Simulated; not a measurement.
# Mg2Bi2Ca, r2SCAN: a self-consistent calculation at fixed positions

Program: an electronic-structure code (development build), plane waves with its own PAW datasets. The cell matches entry 7221203 of the Crystallography Open Database, at 1.038 times its volume per atom.

## Input

Lengths are in Å, energies in eV and positions fractional. Keys for the starting density, mixing and convergence are left out.

```yaml
crystal:
  lattice:
    - [4.78918604, 0.0, 0.0]
    - [-2.39459302, 4.14755662, 0.0]
    - [0.0, 0.0, 7.77609912]
  atoms:
    - { symbol: Mg, position: [0.3333, 0.6667, 0.6299] }
    - { symbol: Mg, position: [0.6667, 0.3333, 0.3701] }
    - { symbol: Bi, position: [0.3333, 0.6667, 0.2422] }
    - { symbol: Bi, position: [0.6667, 0.3333, 0.7578] }
    - { symbol: Ca, position: [0.0, 0.0, 0.0] }
kpoints:
  mp_grid: { grid: [4, 4, 3], shift: [0.0, 0.0, 0.5] }
magnetization:
  spin_polarized: false
scf:
  occupations: { method: fermi_dirac }
  lower_state_search: "off"
hamiltonian:
  pseudopotentials: { kind: paw }
  xc: r2scan
basis:
  ecutwfc: 500
```

## Result

- Free energy: -30500.0388 eV per cell, -6100.0078 eV per atom (its zero depends on the PAW datasets)
- Energy extrapolated to zero smearing: -30500.0386 eV per cell
- Valence electrons: 60
- k-points at the start of the run: 17
- Spin: not polarised

Electrons near each atom are the smooth valence density's integral over a sphere (radii in Å: Mg 1.40, Bi 1.40, Ca 1.40). The spheres may overlap, only waves up to 11 Å⁻¹ are summed, and the values aren't ionic charges.

| Atom | Electrons |
|---|---|
| Mg 1 | 8.80 |
| Mg 2 | 8.80 |
| Bi 3 | 13.06 |
| Bi 4 | 13.06 |
| Ca 5 | 8.31 |

Long-wave Fourier components of the smooth valence density, as its integral over the cell times exp(-iG·r), in electrons:

| h k l | d, Å | Re | Im |
|---|---|---|---|
| 0 0 1 | 7.776 | -2.53 | 0.00 |
| 1 -1 0 | 4.148 | -11.7 | 0.00 |
| 0 1 0 | 4.148 | -11.7 | 0.00 |
| 1 0 0 | 4.148 | -11.7 | 0.00 |
| 0 0 2 | 3.888 | -14.4 | 0.00 |
| 1 -1 1 | 3.659 | 18.2 | 0.00 |
| 1 -1 -1 | 3.659 | 4.12 | 0.00 |
| 0 1 1 | 3.659 | 18.2 | 0.00 |
| 0 1 -1 | 3.659 | 4.11 | 0.00 |
| 1 0 1 | 3.659 | 4.11 | 0.00 |
| 1 0 -1 | 3.659 | 18.2 | 0.00 |
| 1 -1 2 | 2.837 | 26.2 | 0.00 |
| 1 -1 -2 | 2.837 | -0.02 | 0.00 |
| 0 1 2 | 2.837 | 26.2 | 0.00 |

This state isn't known to be the ground state.
